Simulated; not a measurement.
# MnInNi2, a composed functional: a self-consistent calculation at fixed positions

Program: an electronic-structure code (development build), plane waves with its own PAW datasets. The cell matches entry 1537968 of the Crystallography Open Database, at 1.032 times its volume per atom.

## Input

Lengths are in Å, energies in eV and positions fractional. Keys for the starting density, mixing and convergence are left out.

```yaml
crystal:
  lattice:
    - [0.0, 3.069659, 3.069659]
    - [3.069659, 0.0, 3.069659]
    - [3.069659, 3.069659, 0.0]
  atoms:
    - { symbol: Mn, position: [0.5, 0.5, 0.5] }
    - { symbol: In, position: [0.0, 0.0, 0.0] }
    - { symbol: Ni, position: [0.25, 0.25, 0.25] }
    - { symbol: Ni, position: [0.75, 0.75, 0.75] }
kpoints:
  mp_grid: { grid: [5, 5, 5], shift: [0.0, 0.0, 0.0] }
magnetization:
  spin_polarized: false
scf:
  occupations: { method: fermi_dirac }
  lower_state_search: "off"
hamiltonian:
  pseudopotentials: { kind: paw }
  xc: { exchange: r2scan, correlation: pbesol }
basis:
  ecutwfc: 500
```

## Result

- Free energy: -21226.0731 eV per cell, -5306.5183 eV per atom (its zero depends on the PAW datasets)
- Energy extrapolated to zero smearing: -21225.9302 eV per cell
- Valence electrons: 64
- k-points at the start of the run: 10
- Spin: not polarised

Electrons near each atom are the smooth valence density's integral over a sphere (radii in Å: Mn 1.40, In 1.40, Ni 1.38). The spheres may overlap, only waves up to 11 Å⁻¹ are summed, and the values aren't ionic charges.

| Atom | Electrons |
|---|---|
| Mn 1 | 14.36 |
| In 2 | 11.72 |
| Ni 3 | 17.57 |
| Ni 4 | 17.57 |

Long-wave Fourier components of the smooth valence density, as its integral over the cell times exp(-iG·r), in electrons:

| h k l | d, Å | Re | Im |
|---|---|---|---|
| 0 0 1 | 3.545 | -2.76 | 0.00 |
| 0 1 0 | 3.545 | -2.76 | 0.00 |
| 1 0 0 | 3.545 | -2.76 | 0.00 |
| 1 1 1 | 3.545 | -2.76 | 0.00 |
| 0 1 1 | 3.070 | -9.37 | 0.00 |
| 1 0 1 | 3.070 | -9.37 | 0.00 |
| 1 1 0 | 3.070 | -9.37 | 0.00 |
| 0 1 -1 | 2.171 | 35.8 | 0.00 |
| 1 0 -1 | 2.171 | 35.8 | 0.00 |
| 1 1 2 | 2.171 | 35.8 | 0.00 |
| 1 -1 0 | 2.171 | 35.8 | 0.00 |
| 1 2 1 | 2.171 | 35.8 | 0.00 |
| 2 1 1 | 2.171 | 35.8 | 0.00 |
| 0 1 2 | 1.851 | -2.63 | 0.00 |

This state isn't known to be the ground state.
